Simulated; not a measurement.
# Er2B6Mo2, PBE: a self-consistent calculation at fixed positions

Program: an electronic-structure code (development build), plane waves with its own PAW datasets. The cell is strained, with displaced atoms. It was generated, and needn't be a real material.

## Input

Lengths are in Å, energies in eV and positions fractional. Keys for the starting density, mixing and convergence are left out.

```yaml
crystal:
  lattice:
    - [6.596764, -0.120978, 0.043747]
    - [-0.056147, 3.046999, -0.014326]
    - [-1.020086, -0.004698, 5.285753]
  atoms:
    - { symbol: Er, position: [0.295136, 0.246684, 0.825427] }
    - { symbol: Er, position: [0.7033, 0.729669, 0.177691] }
    - { symbol: B, position: [0.000337, 0.245733, 0.42542] }
    - { symbol: B, position: [0.008384, 0.748606, 0.589825] }
    - { symbol: Mo, position: [0.773926, 0.231894, 0.682687] }
    - { symbol: Mo, position: [0.217382, 0.754354, 0.314561] }
    - { symbol: B, position: [0.999485, 0.256271, 0.095878] }
    - { symbol: B, position: [0.003997, 0.761634, 0.920633] }
    - { symbol: B, position: [0.476825, 0.259311, 0.415824] }
    - { symbol: B, position: [0.51983, 0.736405, 0.585803] }
kpoints:
  mp_grid: { grid: [3, 6, 4], shift: [0.0, 0.5, 0.5] }
magnetization:
  spin_polarized: false
scf:
  occupations: { method: fermi_dirac }
  lower_state_search: "off"
hamiltonian:
  pseudopotentials: { kind: paw }
  xc: pbe
basis:
  ecutwfc: 420
```

## Result

- Free energy: -35024.8301 eV per cell, -3502.4830 eV per atom (its zero depends on the PAW datasets)
- Energy extrapolated to zero smearing: -35024.3393 eV per cell
- Valence electrons: 90
- k-points at the start of the run: 36
- Spin: not polarised

Electrons near each atom are the smooth valence density's integral over a sphere (radii in Å: Er 1.40, B 1.15, Mo 1.40). The spheres may overlap, only waves up to 11 Å⁻¹ are summed, and the values aren't ionic charges.

| Atom | Electrons |
|---|---|
| Er 1 | 20.38 |
| Er 2 | 20.36 |
| B 3 | 3.56 |
| B 4 | 3.53 |
| Mo 5 | 13.16 |
| Mo 6 | 13.25 |
| B 7 | 3.42 |
| B 8 | 3.38 |
| B 9 | 3.30 |
| B 10 | 3.31 |

Long-wave Fourier components of the smooth valence density, as its integral over the cell times exp(-iG·r), in electrons:

| h k l | d, Å | Re | Im |
|---|---|---|---|
| 1 0 0 | 6.482 | -1.81 | -0.19 |
| 0 0 1 | 5.292 | 3.51 | -0.24 |
| 1 0 -1 | 4.526 | -13.9 | -0.06 |
| 1 0 1 | 3.775 | 8.91 | -0.74 |
| 2 0 0 | 3.241 | -32.0 | -1.32 |
| 0 1 0 | 3.045 | -0.58 | -0.07 |
| 2 0 -1 | 3.021 | 11.1 | 0.59 |
| 1 -1 0 | 2.797 | 13.5 | -1.65 |
| 1 1 0 | 2.717 | -11.8 | -1.06 |
| 0 1 -1 | 2.650 | -33.1 | -2.40 |
| 0 0 2 | 2.646 | -21.6 | -0.08 |
| 0 1 1 | 2.630 | 31.3 | 2.26 |
| 1 0 -2 | 2.624 | -25.9 | -0.33 |
| 2 0 1 | 2.563 | -23.0 | 0.07 |

This state isn't known to be the ground state.
